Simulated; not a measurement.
# Hg4Ca2, r2SCAN: a self-consistent calculation at fixed positions

Program: an electronic-structure code (development build), plane waves with its own PAW datasets. The cell is a known structure type with other elements put in, then strained and with its atoms displaced. It was generated, and needn't be a real material.

## Input

Lengths are in Å, energies in eV and positions fractional. Keys for the starting density, mixing and convergence are left out.

```yaml
crystal:
  lattice:
    - [4.736336, -0.000659, 0.000945]
    - [-2.368739, 4.097815, 0.001044]
    - [0.001419, 0.002628, 7.105727]
  atoms:
    - { symbol: Hg, position: [0.357125, 0.673134, 0.232176] }
    - { symbol: Hg, position: [0.661291, 0.32458, 0.779154] }
    - { symbol: Ca, position: [0.039365, 0.026078, 0.993244] }
    - { symbol: Ca, position: [0.995311, 0.987553, 0.496238] }
    - { symbol: Hg, position: [0.294882, 0.657165, 0.747001] }
    - { symbol: Hg, position: [0.664246, 0.3516, 0.244648] }
kpoints:
  mp_grid: { grid: [5, 5, 3], shift: [0.0, 0.0, 0.5] }
magnetization:
  spin_polarized: false
scf:
  occupations: { method: fermi_dirac }
  lower_state_search: "off"
hamiltonian:
  pseudopotentials: { kind: paw }
  xc: r2scan
basis:
  ecutwfc: 500
```

## Result

- Free energy: -58957.1608 eV per cell, -9826.1935 eV per atom (its zero depends on the PAW datasets)
- Energy extrapolated to zero smearing: -58957.1176 eV per cell
- Valence electrons: 100
- k-points at the start of the run: 38
- Spin: not polarised

Electrons near each atom are the smooth valence density's integral over a sphere (radii in Å: Hg 1.40, Ca 1.40). The spheres may overlap, only waves up to 11 Å⁻¹ are summed, and the values aren't ionic charges.

| Atom | Electrons |
|---|---|
| Hg 1 | 18.79 |
| Hg 2 | 18.80 |
| Ca 3 | 8.48 |
| Ca 4 | 8.40 |
| Hg 5 | 18.79 |
| Hg 6 | 18.79 |

Long-wave Fourier components of the smooth valence density, as the integral over the cell of the density times exp(-iG·r), in electrons:

| h k l | d, Å | Re | Im |
|---|---|---|---|
| 0 0 1 | 7.106 | 5.65 | -0.02 |
| 1 -1 0 | 4.101 | -16.1 | -2.51 |
| 1 0 0 | 4.100 | -16.2 | -2.07 |
| 0 1 0 | 4.098 | -17.9 | -0.22 |
| 0 0 2 | 3.553 | -42.8 | 1.29 |
| 1 0 1 | 3.553 | 0.33 | 4.71 |
| 1 -1 -1 | 3.552 | -2.93 | 3.54 |
| 1 -1 1 | 3.552 | -1.01 | -6.79 |
| 0 1 1 | 3.551 | -0.30 | -2.04 |
| 1 0 -1 | 3.550 | -5.71 | -4.95 |
| 0 1 -1 | 3.549 | -3.85 | -4.03 |
| 1 0 2 | 2.686 | 26.2 | 0.34 |
| 1 -1 -2 | 2.685 | 26.1 | -0.06 |
| 1 -1 2 | 2.685 | 37.0 | 0.24 |

This state isn't known to be the ground state.
